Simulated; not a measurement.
# Sm2S4, r2SCAN +U: a self-consistent calculation at fixed positions

Program: an electronic-structure code (development build), plane waves with its own PAW datasets. The cell is a known structure type with other elements put in, at an estimated volume. It was generated, and needn't be a real material.

## Input

Lengths are in Å, energies in eV and positions fractional. Keys for the starting density, mixing and convergence are left out.

```yaml
crystal:
  lattice:
    - [0.0, 3.944635, 3.944635]
    - [3.944635, 0.0, 3.944635]
    - [3.944635, 3.944635, 0.0]
  atoms:
    - { symbol: Sm, position: [0.0, 0.0, 0.0], spin: 5.0 }
    - { symbol: Sm, position: [0.25, 0.25, 0.25], spin: -5.0 }
    - { symbol: S, position: [0.625, 0.625, 0.625] }
    - { symbol: S, position: [0.125, 0.625, 0.625] }
    - { symbol: S, position: [0.625, 0.625, 0.125] }
    - { symbol: S, position: [0.625, 0.125, 0.625] }
kpoints:
  mp_grid: { grid: [4, 4, 4], shift: [0.0, 0.0, 0.0] }
magnetization:
  spin_polarized: true
scf:
  occupations: { method: gaussian, width: 0.0388 }
hamiltonian:
  pseudopotentials: { kind: paw }
  xc: r2scan
  hubbard:
    projectors: all-electron-ortho-atomic
    sites: [{ species: Sm, l: f, u: 6.72, j: 0.42 }]
    double_counting: amf
basis:
  ecutwfc: 500
```

## Result

- Free energy: -20161.4296 eV per cell, -3360.2383 eV per atom (its zero depends on the PAW datasets)
- Energy extrapolated to zero smearing: -20161.4284 eV per cell
- Valence electrons: 56
- k-points at the start of the run: 36 (the crystal's symmetry wasn't imposed)
- Spin: collinear
- Total spin moment of the cell: about 0.9 μB

Electrons near each atom are the smooth valence density's integral over a sphere (radii in Å: Sm 1.40, S 1.32). The spheres may overlap, only waves up to 11 Å⁻¹ are summed, and the values aren't ionic charges. The spin moments are the program's own, from other spheres that don't overlap.

| Atom | Electrons | Spin moment, μB |
|---|---|---|
| Sm 1 | 13.80 | 0.00 |
| Sm 2 | 13.80 | 0.00 |
| S 3 | 5.22 | 0.20 |
| S 4 | 5.22 | 0.20 |
| S 5 | 5.22 | 0.19 |
| S 6 | 5.22 | 0.20 |

Long-wave Fourier components of the smooth valence density, as its integral over the cell times exp(-iG·r), in electrons:

| h k l | d, Å | Re | Im |
|---|---|---|---|
| 0 0 1 | 4.555 | 5.80 | -5.80 |
| 0 1 0 | 4.555 | 5.80 | -5.80 |
| 1 0 0 | 4.555 | 5.80 | -5.80 |
| 1 1 1 | 4.555 | 5.80 | 5.80 |
| 0 1 -1 | 2.789 | 16.3 | 0.00 |
| 1 0 -1 | 2.789 | 16.3 | 0.00 |
| 1 1 2 | 2.789 | 16.3 | 0.00 |
| 1 2 1 | 2.789 | 16.3 | 0.00 |
| 1 -1 0 | 2.789 | 16.3 | 0.00 |
| 2 1 1 | 2.789 | 16.3 | 0.00 |
| 0 1 2 | 2.379 | 9.18 | 9.17 |
| 0 2 1 | 2.379 | 9.17 | 9.17 |
| 1 0 2 | 2.379 | 9.17 | 9.17 |
| 1 1 -1 | 2.379 | 9.17 | -9.17 |

This state isn't known to be the ground state. An open f shell has many self-consistent states, and a run often ends in a higher one.
